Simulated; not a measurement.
# Nd2Ba2H2, PBE +U: a self-consistent calculation at fixed positions

Program: an electronic-structure code (development build), plane waves with its own PAW datasets. The cell is a known structure type with other elements put in, at an estimated volume. It was generated, and needn't be a real material.

## Input

Lengths are in Å, energies in eV and positions fractional. Keys for the starting density, mixing and convergence are left out.

```yaml
crystal:
  lattice:
    - [4.43318743, 0.0, 0.0]
    - [0.0, 4.43318743, 0.0]
    - [0.0, 0.0, 7.2871226]
  atoms:
    - { symbol: Nd, position: [0.25, 0.25, 0.6578], spin: 3.0 }
    - { symbol: Nd, position: [0.75, 0.75, 0.3422], spin: 3.0 }
    - { symbol: Ba, position: [0.25, 0.25, 0.1767] }
    - { symbol: Ba, position: [0.75, 0.75, 0.8233] }
    - { symbol: H, position: [0.75, 0.25, 0.0] }
    - { symbol: H, position: [0.25, 0.75, 0.0] }
kpoints:
  mp_grid: { grid: [4, 4, 3], shift: [0.5, 0.5, 0.0] }
magnetization:
  spin_polarized: true
scf:
  occupations: { method: cold, width: 0.0121 }
hamiltonian:
  pseudopotentials: { kind: paw }
  xc: pbe
  hubbard:
    projectors: all-electron-ortho-atomic
    sites: [{ species: Nd, l: f, u_eff: 2.65 }]
basis:
  ecutwfc: 420
```

## Result

- Free energy: -26590.3868 eV per cell, -4431.7311 eV per atom (its zero depends on the PAW datasets)
- Energy extrapolated to zero smearing: -26590.3868 eV per cell
- Valence electrons: 50
- k-points at the start of the run: 24 (the crystal's symmetry wasn't imposed)
- Spin: collinear
- Total spin moment of the cell: about 9.5 μB

Electrons near each atom are the smooth valence density's integral over a sphere (radii in Å: Nd 1.40, Ba 1.40, H 0.66). The spheres may overlap, only waves up to 11 Å⁻¹ are summed, and the values aren't ionic charges. The spin moments are the program's own, from other spheres that don't overlap.

| Atom | Electrons | Spin moment, μB |
|---|---|---|
| Nd 1 | 11.73 | 3.94 |
| Nd 2 | 11.73 | 3.94 |
| Ba 3 | 7.53 | 0.07 |
| Ba 4 | 7.53 | 0.07 |
| H 5 | 0.63 | 0.02 |
| H 6 | 0.63 | 0.02 |

Long-wave Fourier components of the smooth valence density, as its integral over the cell times exp(-iG·r), in electrons:

| h k l | d, Å | Re | Im |
|---|---|---|---|
| 0 0 1 | 7.287 | -4.12 | 0.00 |
| 0 1 1 | 3.787 | 5.43 | 0.00 |
| 0 1 -1 | 3.787 | -5.43 | 0.00 |
| 1 0 1 | 3.787 | 5.43 | -0.01 |
| 1 0 -1 | 3.787 | -5.43 | 0.01 |
| 0 0 2 | 3.644 | -10.2 | 0.00 |
| 1 1 0 | 3.135 | -19.7 | 0.00 |
| 1 -1 0 | 3.135 | 19.7 | 0.00 |
| 1 1 1 | 2.880 | 5.48 | 0.00 |
| 1 1 -1 | 2.880 | 5.48 | 0.00 |
| 1 -1 1 | 2.880 | -5.48 | 0.00 |
| 1 -1 -1 | 2.880 | -5.48 | 0.00 |
| 0 1 2 | 2.815 | -16.0 | 0.00 |
| 0 1 -2 | 2.815 | 16.0 | 0.00 |

This state isn't known to be the ground state. An open f shell has many self-consistent states, and a run often ends in a higher one.
